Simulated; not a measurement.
# F12Hg2Ag, r2SCAN: a self-consistent calculation at fixed positions

Program: an electronic-structure code (development build), plane waves with its own PAW datasets. The cell is a known structure type with other elements put in, at an estimated volume. It was generated, and needn't be a real material.

## Input

Lengths are in Å, energies in eV and positions fractional. Keys for the starting density, mixing and convergence are left out.

```yaml
crystal:
  lattice:
    - [9.399725, 0.0, 0.0]
    - [-1.395159, 2.986595, 4.680947]
    - [-0.144249, -2.6934, 4.680947]
  atoms:
    - { symbol: F, position: [0.1305, 0.73, 0.2429] }
    - { symbol: F, position: [0.8695, 0.27, 0.7571] }
    - { symbol: F, position: [0.2028, 0.2856, 0.628] }
    - { symbol: F, position: [0.7972, 0.7144, 0.372] }
    - { symbol: F, position: [0.436, 0.7349, 0.2823] }
    - { symbol: F, position: [0.564, 0.2651, 0.7177] }
    - { symbol: F, position: [0.3712, 0.2704, 0.2008] }
    - { symbol: F, position: [0.6288, 0.7296, 0.7992] }
    - { symbol: F, position: [0.081, 0.258, 0.1814] }
    - { symbol: F, position: [0.919, 0.742, 0.8186] }
    - { symbol: Hg, position: [0.2694, 0.5109, 0.2237] }
    - { symbol: Hg, position: [0.7306, 0.4891, 0.7763] }
    - { symbol: F, position: [0.2775, 0.7342, 0.8237] }
    - { symbol: F, position: [0.7225, 0.2658, 0.1763] }
    - { symbol: Ag, position: [0.0, 0.0, 0.0] }
kpoints:
  mp_grid: { grid: [2, 4, 4], shift: [0.5, 0.5, 0.0] }
magnetization:
  spin_polarized: false
scf:
  occupations: { method: cold, width: 0.1649 }
  lower_state_search: "off"
hamiltonian:
  pseudopotentials: { kind: paw }
  xc: r2scan
basis:
  ecutwfc: 500
```

## Result

- Free energy: -44953.6261 eV per cell, -2996.9084 eV per atom (its zero depends on the PAW datasets)
- Energy extrapolated to zero smearing: -44953.5972 eV per cell
- Valence electrons: 143
- k-points at the start of the run: 16
- Spin: not polarised

Electrons near each atom are the smooth valence density's integral over a sphere (radii in Å: F 0.96, Hg 1.40, Ag 1.40). The spheres may overlap, only waves up to 11 Å⁻¹ are summed, and the values aren't ionic charges.

| Atom | Electrons |
|---|---|
| F 1 | 6.65 |
| F 2 | 6.65 |
| F 3 | 6.64 |
| F 4 | 6.64 |
| F 5 | 6.64 |
| F 6 | 6.64 |
| F 7 | 6.64 |
| F 8 | 6.64 |
| F 9 | 6.66 |
| F 10 | 6.66 |
| Hg 11 | 19.20 |
| Hg 12 | 19.20 |
| F 13 | 6.62 |
| F 14 | 6.62 |
| Ag 15 | 17.79 |

Long-wave Fourier components of the smooth valence density, as its integral over the cell times exp(-iG·r), in electrons:

| h k l | d, Å | Re | Im |
|---|---|---|---|
| 1 0 0 | 9.073 | 14.2 | 0.00 |
| 0 1 0 | 4.923 | -25.4 | 0.00 |
| 1 -1 0 | 4.894 | 17.9 | 0.00 |
| 0 0 1 | 4.788 | 24.9 | 0.00 |
| 0 1 1 | 4.681 | 12.3 | 0.00 |
| 2 0 0 | 4.537 | -23.2 | 0.00 |
| 1 -1 -1 | 4.444 | -22.0 | 0.00 |
| 1 0 1 | 4.416 | -22.7 | 0.00 |
| 1 0 -1 | 4.074 | 52.3 | 0.00 |
| 1 1 1 | 3.924 | 51.3 | 0.00 |
| 1 1 0 | 3.921 | 19.4 | 0.00 |
| 2 -1 0 | 3.876 | 50.7 | 0.00 |
| 2 -1 -1 | 3.538 | 23.6 | 0.00 |
| 2 0 1 | 3.466 | 18.0 | 0.00 |

This state isn't known to be the ground state.
